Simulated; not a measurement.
# Zn7Se8, r2SCAN: a self-consistent calculation at fixed positions

Program: an electronic-structure code (development build), plane waves with its own PAW datasets. The cell is a crystal's, with a point defect. It was generated, and needn't be a real material.

## Input

Lengths are in Å, energies in eV and positions fractional. Keys for the starting density, mixing and convergence are left out.

```yaml
crystal:
  lattice:
    - [0.0, 5.7045592, 5.7045592]
    - [5.7045592, 0.0, 5.7045592]
    - [5.7045592, 5.7045592, 0.0]
  atoms:
    - { symbol: Zn, position: [0.0, 0.0, 0.5] }
    - { symbol: Zn, position: [0.0, 0.5, 0.0] }
    - { symbol: Zn, position: [0.0, 0.5, 0.5] }
    - { symbol: Zn, position: [0.5, 0.0, 0.0] }
    - { symbol: Zn, position: [0.5, 0.0, 0.5] }
    - { symbol: Zn, position: [0.5, 0.5, 0.0] }
    - { symbol: Zn, position: [0.5, 0.5, 0.5] }
    - { symbol: Se, position: [0.125, 0.125, 0.125] }
    - { symbol: Se, position: [0.125, 0.125, 0.625] }
    - { symbol: Se, position: [0.125, 0.625, 0.125] }
    - { symbol: Se, position: [0.125, 0.625, 0.625] }
    - { symbol: Se, position: [0.625, 0.125, 0.125] }
    - { symbol: Se, position: [0.625, 0.125, 0.625] }
    - { symbol: Se, position: [0.625, 0.625, 0.125] }
    - { symbol: Se, position: [0.625, 0.625, 0.625] }
kpoints:
  mp_grid: { grid: [3, 3, 3], shift: [0.0, 0.0, 0.0] }
magnetization:
  spin_polarized: true
  initial_magnetization: 1.0
scf:
  occupations: { method: fermi_dirac, width: 0.0396 }
hamiltonian:
  pseudopotentials: { kind: paw }
  xc: r2scan
basis:
  ecutwfc: 500
total_charge: -1
```

## Result

- Free energy: -67108.9781 eV per cell, -4473.9319 eV per atom (its zero depends on the PAW datasets)
- Energy extrapolated to zero smearing: -67108.9632 eV per cell
- Valence electrons: 213
- k-points at the start of the run: 4
- Spin: collinear

Electrons near each atom are the smooth valence density's integral over a sphere (radii in Å: Zn 1.40, Se 1.40). The spheres may overlap, only waves up to 11 Å⁻¹ are summed, and the values aren't ionic charges. The spin moments are the program's own, from other spheres that don't overlap.

| Atom | Electrons | Spin moment, μB |
|---|---|---|
| Zn 1 | 11.30 | 0.00 |
| Zn 2 | 11.30 | 0.00 |
| Zn 3 | 11.30 | 0.00 |
| Zn 4 | 11.30 | 0.00 |
| Zn 5 | 11.30 | 0.00 |
| Zn 6 | 11.30 | 0.00 |
| Zn 7 | 11.31 | 0.00 |
| Se 8 | 15.08 | -0.14 |
| Se 9 | 15.08 | -0.14 |
| Se 10 | 15.08 | -0.14 |
| Se 11 | 15.20 | -0.01 |
| Se 12 | 15.08 | -0.14 |
| Se 13 | 15.20 | -0.01 |
| Se 14 | 15.20 | -0.01 |
| Se 15 | 15.20 | -0.01 |

Long-wave Fourier components of the smooth valence density, as its integral over the cell times exp(-iG·r), in electrons:

| h k l | d, Å | Re | Im |
|---|---|---|---|
| 0 0 1 | 6.587 | -10.8 | -0.12 |
| 0 1 0 | 6.587 | -10.8 | -0.12 |
| 1 0 0 | 6.587 | -10.8 | -0.12 |
| 1 1 1 | 6.587 | -10.8 | 0.12 |
| 0 1 1 | 5.705 | -10.6 | 0.00 |
| 1 0 1 | 5.705 | -10.6 | 0.00 |
| 1 1 0 | 5.705 | -10.6 | 0.00 |
| 0 1 -1 | 4.034 | -9.48 | 0.00 |
| 1 0 -1 | 4.034 | -9.48 | 0.00 |
| 1 1 2 | 4.034 | -9.48 | 0.00 |
| 1 2 1 | 4.034 | -9.48 | 0.00 |
| 1 -1 0 | 4.034 | -9.48 | 0.00 |
| 2 1 1 | 4.034 | -9.48 | 0.00 |
| 1 1 -1 | 3.440 | -8.94 | -0.07 |

This state isn't known to be the ground state.
